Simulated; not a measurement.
# Sb6V8, a composed functional: a self-consistent calculation at fixed positions

Program: an electronic-structure code (development build), plane waves with its own PAW datasets. The cell is disordered. It was generated, and needn't be a real material.

## Input

Lengths are in Å, energies in eV and positions fractional. Keys for the starting density, mixing and convergence are left out.

```yaml
crystal:
  lattice:
    - [6.254729, 0.271628, 0.791455]
    - [1.670076, 6.694168, 0.610237]
    - [-0.12994, 0.54398, 6.268653]
  atoms:
    - { symbol: Sb, position: [0.220571, 0.026186, 0.284672] }
    - { symbol: Sb, position: [0.490521, 0.849832, 0.586331] }
    - { symbol: V, position: [0.872272, 0.605837, 0.758114] }
    - { symbol: Sb, position: [0.995813, 0.281949, 0.551573] }
    - { symbol: Sb, position: [0.746191, 0.081279, 0.452153] }
    - { symbol: V, position: [0.840545, 0.735092, 0.292355] }
    - { symbol: V, position: [0.378656, 0.473432, 0.800143] }
    - { symbol: V, position: [0.573232, 0.482282, 0.39452] }
    - { symbol: V, position: [0.874943, 0.295131, 0.093433] }
    - { symbol: V, position: [0.501216, 0.767848, 0.033205] }
    - { symbol: Sb, position: [0.247325, 0.130099, 0.869057] }
    - { symbol: Sb, position: [0.075077, 0.899162, 0.699808] }
    - { symbol: V, position: [0.21864, 0.432732, 0.217623] }
    - { symbol: V, position: [0.680098, 0.085433, 0.877108] }
kpoints:
  mp_grid: { grid: [3, 3, 3], shift: [0.0, 0.5, 0.5] }
magnetization:
  spin_polarized: false
scf:
  occupations: { method: fermi_dirac, width: 0.0101 }
  lower_state_search: "off"
hamiltonian:
  pseudopotentials: { kind: paw }
  xc: { exchange: r2scan, correlation: pbesol }
basis:
  ecutwfc: 500
```

## Result

- Free energy: -62395.0370 eV per cell, -4456.7884 eV per atom (its zero depends on the PAW datasets)
- Energy extrapolated to zero smearing: -62395.0338 eV per cell
- Valence electrons: 194
- k-points at the start of the run: 14
- Spin: not polarised

Electrons near each atom are the smooth valence density's integral over a sphere (radii in Å: Sb 1.40, V 1.40). The spheres may overlap, only waves up to 11 Å⁻¹ are summed, and the values aren't ionic charges.

| Atom | Electrons |
|---|---|
| Sb 1 | 13.66 |
| Sb 2 | 13.68 |
| V 3 | 12.06 |
| Sb 4 | 13.74 |
| Sb 5 | 13.73 |
| V 6 | 12.01 |
| V 7 | 11.96 |
| V 8 | 12.15 |
| V 9 | 12.21 |
| V 10 | 12.14 |
| Sb 11 | 13.75 |
| Sb 12 | 13.75 |
| V 13 | 12.02 |
| V 14 | 12.16 |

Long-wave Fourier components of the smooth valence density, as its integral over the cell times exp(-iG·r), in electrons:

| h k l | d, Å | Re | Im |
|---|---|---|---|
| 0 1 0 | 6.558 | 13.0 | -7.37 |
| 0 0 1 | 6.194 | -10.1 | 8.28 |
| 1 0 0 | 6.024 | 3.22 | 3.61 |
| 1 1 0 | 5.222 | -4.60 | -22.4 |
| 0 1 1 | 4.860 | -9.85 | 5.52 |
| 1 0 1 | 4.462 | -3.03 | -12.2 |
| 1 1 1 | 4.370 | -14.2 | 2.90 |
| 0 1 -1 | 4.215 | -0.72 | -13.6 |
| 1 0 -1 | 4.188 | -11.0 | -9.89 |
| 1 -1 0 | 3.924 | 9.29 | 15.1 |
| 1 1 -1 | 3.698 | -2.26 | -0.57 |
| 1 -1 -1 | 3.382 | -8.08 | 5.26 |
| 1 2 0 | 3.292 | 3.02 | -22.3 |
| 0 2 0 | 3.279 | 8.94 | 1.23 |

This state isn't known to be the ground state.
